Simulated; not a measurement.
# Bi2IO4Be, a composed functional: a self-consistent calculation at fixed positions

Program: an electronic-structure code (development build), plane waves with its own PAW datasets. The cell is a known structure type with other elements put in, then strained and with its atoms displaced. It was generated, and needn't be a real material.

## Input

Lengths are in Å, energies in eV and positions fractional. Keys for the starting density, mixing and convergence are left out.

```yaml
crystal:
  lattice:
    - [3.717666, -0.000359, 0.004309]
    - [-0.000359, 3.695707, 0.008901]
    - [0.010622, 0.021943, 9.111774]
  atoms:
    - { symbol: Bi, position: [0.512107, 0.500725, 0.733623] }
    - { symbol: Bi, position: [0.50496, 0.537202, 0.263396] }
    - { symbol: I, position: [0.057055, 0.982666, 0.50717] }
    - { symbol: O, position: [0.535687, 0.987834, 0.870012] }
    - { symbol: O, position: [0.007269, 0.501217, 0.871776] }
    - { symbol: O, position: [0.488863, 0.985132, 0.161762] }
    - { symbol: O, position: [0.994908, 0.460679, 0.15582] }
    - { symbol: Be, position: [0.998788, 0.057611, 0.000849] }
kpoints:
  mp_grid: { grid: [5, 5, 2], shift: [0.5, 0.0, 0.0] }
magnetization:
  spin_polarized: false
scf:
  occupations: { method: methfessel_paxton, width: 0.0231 }
  lower_state_search: "off"
hamiltonian:
  pseudopotentials: { kind: paw }
  xc: { exchange: r2scan, correlation: pbesol }
basis:
  ecutwfc: 500
```

## Result

- Free energy: -34759.2997 eV per cell, -4344.9125 eV per atom (its zero depends on the PAW datasets)
- Energy extrapolated to zero smearing: -34759.2996 eV per cell
- Valence electrons: 73
- k-points at the start of the run: 26
- Spin: not polarised

Electrons near each atom are the smooth valence density's integral over a sphere (radii in Å: Bi 1.40, I 1.40, O 0.95, Be 1.31). The spheres may overlap, only waves up to 11 Å⁻¹ are summed, and the values aren't ionic charges.

| Atom | Electrons |
|---|---|
| Bi 1 | 12.75 |
| Bi 2 | 13.15 |
| I 3 | 15.21 |
| O 4 | 5.65 |
| O 5 | 5.65 |
| O 6 | 5.81 |
| O 7 | 5.73 |
| Be 8 | 1.23 |

Long-wave Fourier components of the smooth valence density, as its integral over the cell times exp(-iG·r), in electrons:

| h k l | d, Å | Re | Im |
|---|---|---|---|
| 0 0 1 | 9.112 | -2.35 | -0.66 |
| 0 0 2 | 4.556 | -12.1 | -0.60 |
| 1 0 0 | 3.718 | -7.00 | -2.45 |
| 0 1 0 | 3.696 | -6.11 | 2.90 |
| 1 0 1 | 3.445 | -8.99 | 5.02 |
| 1 0 -1 | 3.439 | -6.95 | 3.72 |
| 0 1 1 | 3.430 | -8.04 | -1.64 |
| 0 1 -1 | 3.419 | -10.1 | -1.81 |
| 0 0 3 | 3.037 | -21.2 | 6.15 |
| 1 0 2 | 2.884 | 23.4 | -4.79 |
| 1 0 -2 | 2.877 | 25.6 | -3.54 |
| 0 1 2 | 2.877 | 22.8 | -1.13 |
| 0 1 -2 | 2.863 | 25.0 | 0.06 |
| 1 -1 0 | 2.621 | 5.29 | -0.70 |

This state isn't known to be the ground state.
